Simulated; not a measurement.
# Fe2S4, r2SCAN: a self-consistent calculation at fixed positions

Program: an electronic-structure code (development build), plane waves with its own PAW datasets. The cell is a known structure type with other elements put in, at an estimated volume. It was generated, and needn't be a real material.

## Input

Lengths are in Å, energies in eV and positions fractional. Keys for the starting density, mixing and convergence are left out.

```yaml
crystal:
  lattice:
    - [4.591451, 0.0, 0.0]
    - [0.0, 5.530841, 0.0]
    - [0.0, 0.0, 3.427566]
  atoms:
    - { symbol: Fe, position: [0.0, 0.0, 0.0], spin: 4.0 }
    - { symbol: Fe, position: [0.5, 0.5, 0.5], spin: 4.0 }
    - { symbol: S, position: [0.2127, 0.3701, 0.0] }
    - { symbol: S, position: [0.7873, 0.6299, 0.0] }
    - { symbol: S, position: [0.7127, 0.1299, 0.5] }
    - { symbol: S, position: [0.2873, 0.8701, 0.5] }
kpoints:
  mp_grid: { grid: [4, 3, 5], shift: [0.0, 0.5, 0.0] }
magnetization:
  spin_polarized: true
scf:
  occupations: { method: cold, width: 0.0131 }
hamiltonian:
  pseudopotentials: { kind: paw }
  xc: r2scan
basis:
  ecutwfc: 500
```

## Result

- Free energy: -12597.8649 eV per cell, -2099.6441 eV per atom (its zero depends on the PAW datasets)
- Energy extrapolated to zero smearing: -12597.8649 eV per cell
- Valence electrons: 56
- k-points at the start of the run: 18
- Spin: collinear, with every site's spin moment under 0.01 μB

Electrons near each atom are the smooth valence density's integral over a sphere (radii in Å: Fe 1.40, S 1.32). The spheres may overlap, only waves up to 11 Å⁻¹ are summed, and the values aren't ionic charges.

| Atom | Electrons |
|---|---|
| Fe 1 | 16.33 |
| Fe 2 | 16.33 |
| S 3 | 5.45 |
| S 4 | 5.45 |
| S 5 | 5.45 |
| S 6 | 5.45 |

Long-wave Fourier components of the smooth valence density, as its integral over the cell times exp(-iG·r), in electrons:

| h k l | d, Å | Re | Im |
|---|---|---|---|
| 1 1 0 | 3.533 | 22.9 | 0.00 |
| 1 -1 0 | 3.533 | 22.9 | 0.00 |
| 0 1 1 | 2.913 | 15.9 | 0.00 |
| 0 1 -1 | 2.913 | 15.9 | 0.00 |
| 0 2 0 | 2.765 | 21.3 | 0.00 |
| 1 0 1 | 2.747 | 23.7 | 0.00 |
| 1 0 -1 | 2.747 | 23.7 | 0.00 |
| 1 1 1 | 2.460 | -4.68 | 0.00 |
| 1 1 -1 | 2.460 | -4.68 | 0.00 |
| 1 -1 1 | 2.460 | 4.68 | 0.00 |
| 1 -1 -1 | 2.460 | 4.68 | 0.00 |
| 1 2 0 | 2.369 | 5.92 | 0.00 |
| 1 -2 0 | 2.369 | -5.92 | 0.00 |
| 2 0 0 | 2.296 | 13.9 | 0.00 |

This state isn't known to be the ground state.
